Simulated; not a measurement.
# F6CdPd, PBE with spin-orbit coupling: a self-consistent calculation at fixed positions

Program: an electronic-structure code (development build), plane waves with its own PAW datasets. The cell is a known structure type with other elements put in, at an estimated volume. It was generated, and needn't be a real material.

## Input

Lengths are in Å, energies in eV and positions fractional. Keys for the starting density, mixing and convergence are left out.

```yaml
crystal:
  lattice:
    - [5.181245, 0.0, 0.0]
    - [-2.590623, 4.487092, 0.0]
    - [-2.590623, 1.495697, 4.934564]
  atoms:
    - { symbol: F, position: [0.248, 0.085, 0.787] }
    - { symbol: F, position: [0.915, 0.376, 0.787] }
    - { symbol: F, position: [0.624, 0.752, 0.787] }
    - { symbol: F, position: [0.752, 0.915, 0.213] }
    - { symbol: F, position: [0.085, 0.624, 0.213] }
    - { symbol: F, position: [0.376, 0.248, 0.213] }
    - { symbol: Cd, position: [0.5, 0.5, 0.5] }
    - { symbol: Pd, position: [0.0, 0.0, 0.0], spin: 1, spin_axis: [-0.44894, 0.2592, 0.85514] }
kpoints:
  mp_grid: { grid: [4, 4, 4], shift: [0.0, 0.0, 0.0] }
magnetization:
  noncollinear: true
  spin_orbit: true
scf:
  occupations: { method: fermi_dirac }
hamiltonian:
  pseudopotentials: { kind: paw_fr }
  xc: pbe
basis:
  ecutwfc: 420
```

## Result

- Free energy: -20078.6853 eV per cell, -2509.8357 eV per atom (its zero depends on the PAW datasets)
- Energy extrapolated to zero smearing: -20078.6852 eV per cell
- Valence electrons: 80
- k-points at the start of the run: 36
- Spin: spinor wavefunctions, with every site's spin moment under 0.01 μB

Electrons near each atom are the smooth valence density's integral over a sphere (radii in Å: F 0.96, Cd 1.40, Pd 1.40). The spheres may overlap, only waves up to 11 Å⁻¹ are summed, and the values aren't ionic charges.

| Atom | Electrons |
|---|---|
| F 1 | 6.68 |
| F 2 | 6.68 |
| F 3 | 6.68 |
| F 4 | 6.68 |
| F 5 | 6.68 |
| F 6 | 6.68 |
| Cd 7 | 18.55 |
| Pd 8 | 17.97 |

Long-wave Fourier components of the smooth valence density, as its integral over the cell times exp(-iG·r), in electrons:

| h k l | d, Å | Re | Im |
|---|---|---|---|
| 0 0 1 | 4.935 | 6.91 | 0.00 |
| 0 1 0 | 4.294 | -0.06 | 0.00 |
| 1 -1 -1 | 4.294 | -0.06 | 0.00 |
| 1 0 0 | 4.294 | -0.06 | 0.00 |
| 0 1 1 | 3.837 | 31.3 | 0.00 |
| 1 -1 0 | 3.837 | 31.3 | 0.00 |
| 1 0 -1 | 3.837 | 31.3 | 0.00 |
| 0 1 -1 | 2.855 | 22.0 | 0.00 |
| 1 -1 -2 | 2.855 | 22.0 | 0.00 |
| 1 0 1 | 2.855 | 22.0 | 0.00 |
| 1 -2 -1 | 2.591 | 7.59 | 0.00 |
| 1 1 0 | 2.591 | 7.59 | 0.00 |
| 2 -1 -1 | 2.591 | 7.59 | 0.00 |
| 0 1 2 | 2.471 | -2.65 | 0.00 |

This state isn't known to be the ground state.
